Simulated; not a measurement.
# P2Nd2Au2, PBE: a self-consistent calculation at fixed positions

Program: an electronic-structure code (development build), plane waves with its own PAW datasets. The cell is a known structure type with other elements put in, then strained and with its atoms displaced. It was generated, and needn't be a real material.

## Input

Lengths are in Å, energies in eV and positions fractional. Keys for the starting density, mixing and convergence are left out.

```yaml
crystal:
  lattice:
    - [4.254192, 0.019882, 0.038982]
    - [-2.109878, 3.653874, -0.037723]
    - [0.074639, -0.040309, 8.168848]
  atoms:
    - { symbol: P, position: [0.390099, 0.664654, 0.251614] }
    - { symbol: P, position: [0.652186, 0.312666, 0.741347] }
    - { symbol: Nd, position: [0.959676, 0.915198, 0.017428] }
    - { symbol: Nd, position: [0.969228, 0.993271, 0.51058] }
    - { symbol: Au, position: [0.293483, 0.622565, 0.790023] }
    - { symbol: Au, position: [0.657244, 0.368006, 0.265739] }
kpoints:
  mp_grid: { grid: [5, 5, 3], shift: [0.5, 0.5, 0.0] }
magnetization:
  spin_polarized: true
scf:
  occupations: { method: fermi_dirac }
hamiltonian:
  pseudopotentials: { kind: paw }
  xc: pbe
basis:
  ecutwfc: 420
```

## Result

- Free energy: -42476.5417 eV per cell, -7079.4236 eV per atom (its zero depends on the PAW datasets)
- Energy extrapolated to zero smearing: -42476.3777 eV per cell
- Valence electrons: 76
- k-points at the start of the run: 38
- Spin: collinear
- Total spin moment of the cell: about 7.5 μB

Electrons near each atom are the smooth valence density's integral over a sphere (radii in Å: P 1.39, Nd 1.40, Au 1.40). The spheres may overlap, only waves up to 11 Å⁻¹ are summed, and the values aren't ionic charges. The spin moments are the program's own, from other spheres that don't overlap.

| Atom | Electrons | Spin moment, μB |
|---|---|---|
| P 1 | 5.18 | -0.02 |
| P 2 | 4.70 | -0.02 |
| Nd 3 | 11.63 | 3.35 |
| Nd 4 | 11.58 | 3.42 |
| Au 5 | 18.08 | 0.01 |
| Au 6 | 18.28 | 0.00 |

Long-wave Fourier components of the smooth valence density, as its integral over the cell times exp(-iG·r), in electrons:

| h k l | d, Å | Re | Im |
|---|---|---|---|
| 0 0 1 | 8.168 | 2.34 | -1.00 |
| 0 0 2 | 4.084 | -14.9 | 6.39 |
| 1 0 0 | 3.694 | 1.35 | 2.38 |
| 0 1 0 | 3.664 | -6.03 | 3.86 |
| 1 -1 0 | 3.663 | 4.40 | -1.85 |
| 1 0 1 | 3.380 | 19.3 | 0.00 |
| 1 -1 1 | 3.369 | -20.8 | -3.05 |
| 0 1 -1 | 3.355 | 11.1 | 6.99 |
| 1 0 -1 | 3.352 | -19.6 | -7.63 |
| 0 1 1 | 3.330 | -16.0 | 6.52 |
| 1 -1 -1 | 3.317 | 18.0 | 4.90 |
| 1 -1 2 | 2.756 | 16.4 | -3.86 |
| 1 0 2 | 2.754 | 25.5 | -1.89 |
| 0 1 -2 | 2.741 | 27.4 | 11.4 |

This state isn't known to be the ground state. An open f shell has many self-consistent states, and a run often ends in a higher one.
